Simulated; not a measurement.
# S4SiInHgSe, a composed functional: a self-consistent calculation at fixed positions

Program: an electronic-structure code (development build), plane waves with its own PAW datasets. The cell is a crystal's, with a point defect. It was generated, and needn't be a real material.

## Input

Lengths are in Å, energies in eV and positions fractional. Keys for the starting density, mixing and convergence are left out.

```yaml
crystal:
  lattice:
    - [4.273166, 0.018741, -0.001336]
    - [-2.120353, 3.449925, -0.017549]
    - [-0.004342, -0.06837, 14.121304]
  atoms:
    - { symbol: S, position: [0.000965, 0.990178, 0.341686] }
    - { symbol: S, position: [0.339548, 0.67985, 0.099408] }
    - { symbol: Si, position: [0.345428, 0.703885, 0.280119] }
    - { symbol: In, position: [0.335284, 0.658884, 0.810441] }
    - { symbol: Hg, position: [0.990526, 0.991848, 0.53303] }
    - { symbol: S, position: [0.658972, 0.314534, 0.918917] }
    - { symbol: S, position: [0.322866, 0.649481, 0.605859] }
    - { symbol: Se, position: [0.994734, 0.995065, 0.012888] }
kpoints:
  mp_grid: { grid: [5, 5, 2], shift: [0.0, 0.5, 0.5] }
magnetization:
  spin_polarized: false
scf:
  occupations: { method: fermi_dirac }
  lower_state_search: "off"
hamiltonian:
  pseudopotentials: { kind: paw }
  xc: { exchange: r2scan, correlation: pbesol }
basis:
  ecutwfc: 500
```

## Result

- Free energy: -29220.0538 eV per cell, -3652.5067 eV per atom (its zero depends on the PAW datasets)
- Energy extrapolated to zero smearing: -29219.9968 eV per cell
- Valence electrons: 77
- k-points at the start of the run: 25
- Spin: not polarised

Electrons near each atom are the smooth valence density's integral over a sphere (radii in Å: S 1.32, Si 1.40, In 1.40, Hg 1.40, Se 1.40). The spheres may overlap, only waves up to 11 Å⁻¹ are summed, and the values aren't ionic charges.

| Atom | Electrons |
|---|---|
| S 1 | 5.25 |
| S 2 | 5.11 |
| Si 3 | 2.84 |
| In 4 | 11.26 |
| Hg 5 | 18.50 |
| S 6 | 5.21 |
| S 7 | 5.28 |
| Se 8 | 14.72 |

Long-wave Fourier components of the smooth valence density, as its integral over the cell times exp(-iG·r), in electrons:

| h k l | d, Å | Re | Im |
|---|---|---|---|
| 0 0 1 | 14.121 | 2.51 | 8.93 |
| 0 0 2 | 7.060 | 23.4 | -1.53 |
| 0 0 3 | 4.707 | -3.24 | 7.46 |
| 1 0 0 | 3.650 | 19.2 | -10.6 |
| 1 -1 0 | 3.621 | 19.6 | 11.9 |
| 1 0 -1 | 3.539 | -11.4 | 4.55 |
| 0 0 4 | 3.530 | 12.6 | -26.6 |
| 1 0 1 | 3.529 | -2.60 | -5.26 |
| 1 -1 1 | 3.511 | -11.8 | -4.19 |
| 1 -1 -1 | 3.503 | -1.66 | 4.52 |
| 0 1 0 | 3.459 | 19.2 | 12.2 |
| 0 1 -1 | 3.368 | -2.08 | 5.24 |
| 0 1 1 | 3.352 | -9.40 | -5.87 |
| 1 0 -2 | 3.250 | 25.6 | 13.1 |

This state isn't known to be the ground state.
